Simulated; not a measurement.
# Se2TbRb2PrS2, PBE: a self-consistent calculation at fixed positions

Program: an electronic-structure code (development build), plane waves with its own PAW datasets. The cell is a stack of two films. It was generated, and needn't be a real material.

## Input

Lengths are in Å, energies in eV and positions fractional. Keys for the starting density, mixing and convergence are left out.

```yaml
crystal:
  lattice:
    - [4.276049, -0.019377, -0.02736]
    - [-0.042048, 9.264068, 0.050695]
    - [-0.043648, 0.037266, 6.803385]
  atoms:
    - { symbol: Se, position: [0.97471, 0.584183, 0.20404] }
    - { symbol: Se, position: [0.960767, 0.146154, 0.276205] }
    - { symbol: Tb, position: [0.4546, 0.364192, 0.240555] }
    - { symbol: Rb, position: [0.445389, 0.86618, 0.226199] }
    - { symbol: Pr, position: [0.532492, 0.00446, 0.725363] }
    - { symbol: S, position: [0.062439, 0.226761, 0.703341] }
    - { symbol: S, position: [0.017538, 0.805484, 0.770383] }
    - { symbol: Rb, position: [0.520423, 0.514274, 0.743264] }
kpoints:
  mp_grid: { grid: [4, 2, 3], shift: [0.0, 0.5, 0.0] }
magnetization:
  spin_polarized: false
scf:
  occupations: { method: fermi_dirac }
  lower_state_search: "off"
hamiltonian:
  pseudopotentials: { kind: paw }
  xc: pbe
basis:
  ecutwfc: 420
```

## Result

- Free energy: -36159.2941 eV per cell, -4519.9118 eV per atom (its zero depends on the PAW datasets)
- Energy extrapolated to zero smearing: -36158.5907 eV per cell
- Valence electrons: 94
- k-points at the start of the run: 12
- Spin: not polarised

Electrons near each atom are the smooth valence density's integral over a sphere (radii in Å: Se 1.40, Tb 1.40, Rb 1.40, Pr 1.40, S 1.32). The spheres may overlap, only waves up to 11 Å⁻¹ are summed, and the values aren't ionic charges.

| Atom | Electrons |
|---|---|
| Se 1 | 14.98 |
| Se 2 | 14.94 |
| Tb 3 | 16.76 |
| Rb 4 | 7.46 |
| Pr 5 | 10.33 |
| S 6 | 5.18 |
| S 7 | 5.26 |
| Rb 8 | 7.46 |

Long-wave Fourier components of the smooth valence density, as its integral over the cell times exp(-iG·r), in electrons:

| h k l | d, Å | Re | Im |
|---|---|---|---|
| 0 1 0 | 9.263 | -3.96 | -11.6 |
| 0 0 1 | 6.803 | 1.16 | -24.8 |
| 0 1 1 | 5.512 | -17.5 | 20.3 |
| 0 1 -1 | 5.455 | 5.36 | -8.35 |
| 0 2 0 | 4.632 | 7.49 | -4.14 |
| 1 0 0 | 4.276 | 1.04 | -0.36 |
| 1 -1 0 | 3.895 | 2.91 | -0.56 |
| 1 1 0 | 3.869 | 0.58 | 4.33 |
| 0 2 1 | 3.848 | -2.33 | 7.26 |
| 0 2 -1 | 3.809 | 5.14 | -4.83 |
| 1 0 -1 | 3.641 | 1.80 | 10.8 |
| 1 0 1 | 3.599 | -0.13 | -11.4 |
| 1 -1 -1 | 3.404 | -1.43 | -3.79 |
| 0 0 2 | 3.401 | -55.7 | -9.01 |

This state isn't known to be the ground state.
